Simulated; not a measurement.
# K2LaF6Mo, r2SCAN +U: a self-consistent calculation at fixed positions

Program: an electronic-structure code (development build), plane waves with its own PAW datasets. The cell is a slab in vacuum. It was generated, and needn't be a real material.

## Input

Lengths are in Å, energies in eV and positions fractional. Keys for the starting density, mixing and convergence are left out.

```yaml
crystal:
  lattice:
    - [6.090627, 0.0, 0.0]
    - [3.197487, 5.031601, 0.0]
    - [0.0, 0.0, 13.559992]
  atoms:
    - { symbol: K, position: [0.300577, 0.278873, 0.04267] }
    - { symbol: K, position: [0.985581, 0.947821, 0.24023] }
    - { symbol: La, position: [0.659385, 0.641029, 0.126284] }
    - { symbol: F, position: [0.279489, 0.8361, 0.040543] }
    - { symbol: F, position: [0.452349, 0.46373, 0.233705] }
    - { symbol: F, position: [0.966018, 0.445766, 0.229278] }
    - { symbol: F, position: [0.827275, 0.816628, 0.038922] }
    - { symbol: F, position: [0.81894, 0.286746, 0.055937] }
    - { symbol: F, position: [0.427451, 0.036298, 0.23664] }
    - { symbol: Mo, position: [0.304551, 0.35084, 0.328332] }
kpoints:
  mp_grid: { grid: [4, 4, 1], shift: [0.0, 0.0, 0.0] }
magnetization:
  spin_polarized: true
scf:
  occupations: { method: fermi_dirac }
hamiltonian:
  pseudopotentials: { kind: paw }
  xc: r2scan
  hubbard:
    projectors: atomic
    sites: [{ species: Mo, l: d, u: 4.73, j: 0.63 }]
basis:
  ecutwfc: 500
```

## Result

- Free energy: -19181.8049 eV per cell, -1918.1805 eV per atom (its zero depends on the PAW datasets)
- Energy extrapolated to zero smearing: -19181.8018 eV per cell
- Valence electrons: 85
- k-points at the start of the run: 10
- Spin: collinear
- Total spin moment of the cell: about 5.0 μB

Electrons near each atom are the smooth valence density's integral over a sphere (radii in Å: K 1.40, La 1.40, F 0.96, Mo 1.40). The spheres may overlap, only waves up to 11 Å⁻¹ are summed, and the values aren't ionic charges. The spin moments are the program's own, from other spheres that don't overlap.

| Atom | Electrons | Spin moment, μB |
|---|---|---|
| K 1 | 7.80 | 0.00 |
| K 2 | 7.81 | 0.02 |
| La 3 | 8.60 | 0.01 |
| F 4 | 6.72 | 0.00 |
| F 5 | 6.83 | 0.03 |
| F 6 | 6.81 | 0.04 |
| F 7 | 6.74 | 0.00 |
| F 8 | 6.78 | 0.00 |
| F 9 | 6.79 | 0.04 |
| Mo 10 | 12.60 | 1.87 |

Eigenvalues of the Hubbard occupation matrices (spin up; spin down):

- Mo 10 4d: 0.40 0.96 0.99 0.99 0.99; 0.06 0.08 0.10 0.14 0.24

Long-wave Fourier components of the smooth valence density, as its integral over the cell times exp(-iG·r), in electrons:

| h k l | d, Å | Re | Im |
|---|---|---|---|
| 0 0 1 | 13.560 | 31.9 | -56.6 |
| 0 0 2 | 6.780 | -10.3 | -18.5 |
| 1 1 0 | 5.280 | -8.33 | 3.58 |
| 1 0 0 | 5.141 | -4.00 | -8.25 |
| 0 1 0 | 5.032 | -7.32 | -7.36 |
| 1 1 1 | 4.920 | 4.78 | -2.67 |
| 1 1 -1 | 4.920 | -3.08 | -15.5 |
| 1 0 1 | 4.807 | -5.70 | 11.4 |
| 1 0 -1 | 4.807 | 8.96 | 3.38 |
| 0 1 1 | 4.717 | -4.71 | 13.9 |
| 0 1 -1 | 4.717 | 10.5 | -1.47 |
| 0 0 3 | 4.520 | 15.6 | 1.77 |
| 1 1 2 | 4.166 | -10.7 | -7.77 |
| 1 1 -2 | 4.166 | 16.8 | -2.24 |

This state isn't known to be the ground state.
